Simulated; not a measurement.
# Pb4Ni6S4, a composed functional: a self-consistent calculation at fixed positions

Program: an electronic-structure code (development build), plane waves with its own PAW datasets. The cell is strained, with displaced atoms. It was generated, and needn't be a real material.

## Input

Lengths are in Å, energies in eV and positions fractional. Keys for the starting density, mixing and convergence are left out.

```yaml
crystal:
  lattice:
    - [5.538139, -6.324741, -4.55138]
    - [0.054219, 3.241385, -4.596711]
    - [2.828324, 1.622844, 4.565034]
  atoms:
    - { symbol: Pb, position: [0.992189, 0.996525, 0.001072] }
    - { symbol: Pb, position: [0.491375, 0.504361, 0.982587] }
    - { symbol: Pb, position: [0.248487, 0.75768, 0.501931] }
    - { symbol: Pb, position: [0.744887, 0.241253, 0.492392] }
    - { symbol: Ni, position: [0.23744, 0.241338, 0.476352] }
    - { symbol: Ni, position: [0.75158, 0.742265, 0.494387] }
    - { symbol: Ni, position: [0.999782, 0.486991, 0.490617] }
    - { symbol: Ni, position: [0.506021, 0.005221, 0.509561] }
    - { symbol: Ni, position: [0.002078, 0.983341, 0.509581] }
    - { symbol: Ni, position: [0.497118, 0.498202, 0.505712] }
    - { symbol: S, position: [0.148704, 0.44027, 0.860001] }
    - { symbol: S, position: [0.64378, 0.926334, 0.868886] }
    - { symbol: S, position: [0.354812, 0.085585, 0.16055] }
    - { symbol: S, position: [0.854027, 0.572249, 0.147588] }
kpoints:
  mp_grid: { grid: [2, 4, 4], shift: [0.5, 0.5, 0.0] }
magnetization:
  spin_polarized: false
scf:
  occupations: { method: fermi_dirac, width: 0.038 }
  lower_state_search: "off"
hamiltonian:
  pseudopotentials: { kind: paw }
  xc: { exchange: { rpbe: 0.12, rpw86: 0.88 }, correlation: pbesol }
basis:
  ecutwfc: 420
```

## Result

- Free energy: -86885.0392 eV per cell, -6206.0742 eV per atom (its zero depends on the PAW datasets)
- Energy extrapolated to zero smearing: -86885.0178 eV per cell
- Valence electrons: 188
- k-points at the start of the run: 16
- Spin: not polarised

Electrons near each atom are the smooth valence density's integral over a sphere (radii in Å: Pb 1.40, Ni 1.38, S 1.32). The spheres may overlap, only waves up to 11 Å⁻¹ are summed, and the values aren't ionic charges.

| Atom | Electrons |
|---|---|
| Pb 1 | 12.02 |
| Pb 2 | 12.00 |
| Pb 3 | 12.04 |
| Pb 4 | 12.05 |
| Ni 5 | 17.85 |
| Ni 6 | 17.74 |
| Ni 7 | 17.75 |
| Ni 8 | 17.70 |
| Ni 9 | 17.67 |
| Ni 10 | 17.73 |
| S 11 | 5.38 |
| S 12 | 5.37 |
| S 13 | 5.46 |
| S 14 | 5.43 |

Long-wave Fourier components of the smooth valence density, as its integral over the cell times exp(-iG·r), in electrons:

| h k l | d, Å | Re | Im |
|---|---|---|---|
| 1 0 0 | 9.050 | 1.12 | 0.03 |
| 0 1 0 | 4.834 | 0.81 | 0.20 |
| 1 0 -1 | 4.786 | -0.03 | 2.70 |
| 0 1 -1 | 4.774 | 1.82 | 0.29 |
| 0 0 1 | 4.620 | -84.4 | -1.28 |
| 1 1 -1 | 4.578 | 28.4 | -3.68 |
| 1 -1 0 | 4.566 | 28.2 | -0.30 |
| 2 0 0 | 4.525 | 27.2 | -1.89 |
| 1 1 0 | 4.015 | -5.89 | 0.98 |
| 1 -1 1 | 3.938 | -5.77 | 2.48 |
| 2 0 -1 | 3.926 | -6.44 | -0.55 |
| 1 0 1 | 3.664 | -2.11 | -2.56 |
| 2 1 -1 | 3.628 | 2.42 | 1.28 |
| 2 -1 0 | 3.590 | 1.75 | -2.37 |

This state isn't known to be the ground state.
